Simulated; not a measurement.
# Al4Te4, HSE06: a self-consistent calculation at fixed positions

Program: an electronic-structure code (development build), plane waves with its own PAW datasets. The cell is a known structure type with other elements put in, then strained and with its atoms displaced. It was generated, and needn't be a real material.

## Input

Lengths are in Å, energies in eV and positions fractional. Keys for the starting density, mixing and convergence are left out.

```yaml
crystal:
  lattice:
    - [6.373356, -0.023932, 0.000417]
    - [-0.022252, 6.026503, -0.019091]
    - [0.000247, -0.012149, 3.808004]
  atoms:
    - { symbol: Al, position: [0.185111, 0.992077, 0.247132] }
    - { symbol: Al, position: [0.816808, 0.007844, 0.775973] }
    - { symbol: Al, position: [0.687666, 0.478049, 0.747314] }
    - { symbol: Al, position: [0.293034, 0.512625, 0.24659] }
    - { symbol: Te, position: [0.558129, 0.246562, 0.23963] }
    - { symbol: Te, position: [0.402809, 0.760681, 0.73923] }
    - { symbol: Te, position: [0.071411, 0.273787, 0.788787] }
    - { symbol: Te, position: [0.930906, 0.725144, 0.242251] }
kpoints:
  mp_grid: { grid: [2, 2, 3], shift: [0, 0, 0] }
magnetization:
  spin_polarized: false
scf:
  occupations: { method: fermi_dirac }
hamiltonian:
  pseudopotentials: { kind: paw }
  xc: hse06
basis:
  ecutwfc: 420
```

## Result

The hybrid ran on the mesh above. Its free energy and density were then corrected to a 3×3×5 mesh, by adding the change that a PBE run showed between the two meshes.

- Free energy: -30083.6450 eV per cell, -3760.4556 eV per atom (its zero depends on the PAW datasets)
- Valence electrons: 76
- k-points at the start of the run: 8
- Spin: not polarised

Electrons near each atom are the smooth valence density's integral over a sphere (radii in Å: Al 1.40, Te 1.40). The spheres may overlap, only waves up to 11 Å⁻¹ are summed, and the values aren't ionic charges.

| Atom | Electrons |
|---|---|
| Al 1 | 2.66 |
| Al 2 | 2.54 |
| Al 3 | 2.56 |
| Al 4 | 2.78 |
| Te 5 | 14.55 |
| Te 6 | 14.51 |
| Te 7 | 14.57 |
| Te 8 | 14.55 |

Long-wave Fourier components of the smooth valence density, as its integral over the cell times exp(-iG·r), in electrons:

| h k l | d, Å | Re | Im |
|---|---|---|---|
| 1 0 0 | 6.373 | 1.08 | -3.30 |
| 0 1 0 | 6.026 | -2.94 | -0.14 |
| 1 -1 0 | 4.395 | -3.66 | -1.84 |
| 1 1 0 | 4.363 | -0.80 | 1.21 |
| 0 0 1 | 3.808 | 3.44 | -0.34 |
| 1 0 1 | 3.269 | 17.9 | 0.60 |
| 1 0 -1 | 3.269 | -12.6 | -0.92 |
| 0 1 -1 | 3.228 | -0.10 | -3.81 |
| 0 1 1 | 3.210 | -0.59 | -2.67 |
| 2 0 0 | 3.187 | 21.4 | 2.40 |
| 0 2 0 | 3.013 | -34.7 | 0.82 |
| 1 -1 1 | 2.885 | -31.7 | -1.43 |
| 1 1 -1 | 2.875 | -32.7 | -2.07 |
| 1 -1 -1 | 2.871 | 33.5 | 2.84 |

This state isn't known to be the ground state.
